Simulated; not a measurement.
# W12, a composed functional: a self-consistent calculation at fixed positions

Program: an electronic-structure code (development build), plane waves with its own PAW datasets. The cell is a slab in vacuum. It was generated, and needn't be a real material.

## Input

Lengths are in Å, energies in eV and positions fractional. Keys for the starting density, mixing and convergence are left out.

```yaml
crystal:
  lattice:
    - [7.855289, 0.0, 0.0]
    - [1.693607, -8.243748, 0.0]
    - [0.0, 0.0, 24.70875662]
  atoms:
    - { symbol: W, position: [0.83551, 0.075679, 0.34468114] }
    - { symbol: W, position: [0.025194, 0.248217, 0.45711011] }
    - { symbol: W, position: [0.225088, 0.42957, 0.61412545] }
    - { symbol: W, position: [0.859854, 0.636715, 0.38367639] }
    - { symbol: W, position: [0.09486, 0.828403, 0.50651957] }
    - { symbol: W, position: [0.316672, 0.033549, 0.62535165] }
    - { symbol: W, position: [0.420168, 0.092411, 0.39804957] }
    - { symbol: W, position: [0.626808, 0.266721, 0.51802675] }
    - { symbol: W, position: [0.801449, 0.482698, 0.6559924] }
    - { symbol: W, position: [0.294583, 0.55167, 0.3440076] }
    - { symbol: W, position: [0.554924, 0.707102, 0.47279454] }
    - { symbol: W, position: [0.772865, 0.891198, 0.59922613] }
kpoints:
  mp_grid: { grid: [3, 3, 1], shift: [0.5, 0.0, 0.0] }
magnetization:
  spin_polarized: false
scf:
  occupations: { method: fermi_dirac, width: 0.0826 }
  lower_state_search: "off"
hamiltonian:
  pseudopotentials: { kind: paw }
  xc: { exchange: r2scan, correlation: pbe }
efield:
  axis: 3
  dipole_correction: true
  amplitude: -0.061
basis:
  ecutwfc: 500
```

## Result

- Free energy: -124637.6107 eV per cell, -10386.4676 eV per atom (its zero depends on the PAW datasets)
- Energy extrapolated to zero smearing: -124637.2604 eV per cell
- Valence electrons: 168
- k-points at the start of the run: 5
- Spin: not polarised

Electrons near each atom are the smooth valence density's integral over a sphere (radii in Å: W 1.40). The spheres may overlap, only waves up to 11 Å⁻¹ are summed, and the values aren't ionic charges.

| Atom | Electrons |
|---|---|
| W 1 | 11.69 |
| W 2 | 11.58 |
| W 3 | 11.67 |
| W 4 | 11.64 |
| W 5 | 11.58 |
| W 6 | 11.69 |
| W 7 | 11.61 |
| W 8 | 11.58 |
| W 9 | 11.72 |
| W 10 | 11.70 |
| W 11 | 11.58 |
| W 12 | 11.62 |

Long-wave Fourier components of the smooth valence density, as its integral over the cell times exp(-iG·r), in electrons:

| h k l | d, Å | Re | Im |
|---|---|---|---|
| 0 0 1 | 24.709 | -131 | -5.86 |
| 0 0 2 | 12.354 | 46.9 | 6.52 |
| 0 1 0 | 8.244 | 1.20 | -2.50 |
| 0 0 3 | 8.236 | 24.1 | -3.05 |
| 0 1 1 | 7.820 | -2.15 | -1.78 |
| 0 1 -1 | 7.820 | -6.86 | 4.23 |
| 1 0 0 | 7.695 | 4.84 | 6.97 |
| 1 0 1 | 7.347 | -1.95 | -6.17 |
| 1 0 -1 | 7.347 | -2.74 | -4.11 |
| 0 1 2 | 6.857 | 7.65 | 2.73 |
| 0 1 -2 | 6.857 | 12.4 | 0.13 |
| 1 0 2 | 6.531 | -5.08 | 3.18 |
| 1 0 -2 | 6.531 | -0.01 | 0.53 |
| 1 1 0 | 6.292 | -12.2 | 4.81 |

This state isn't known to be the ground state.
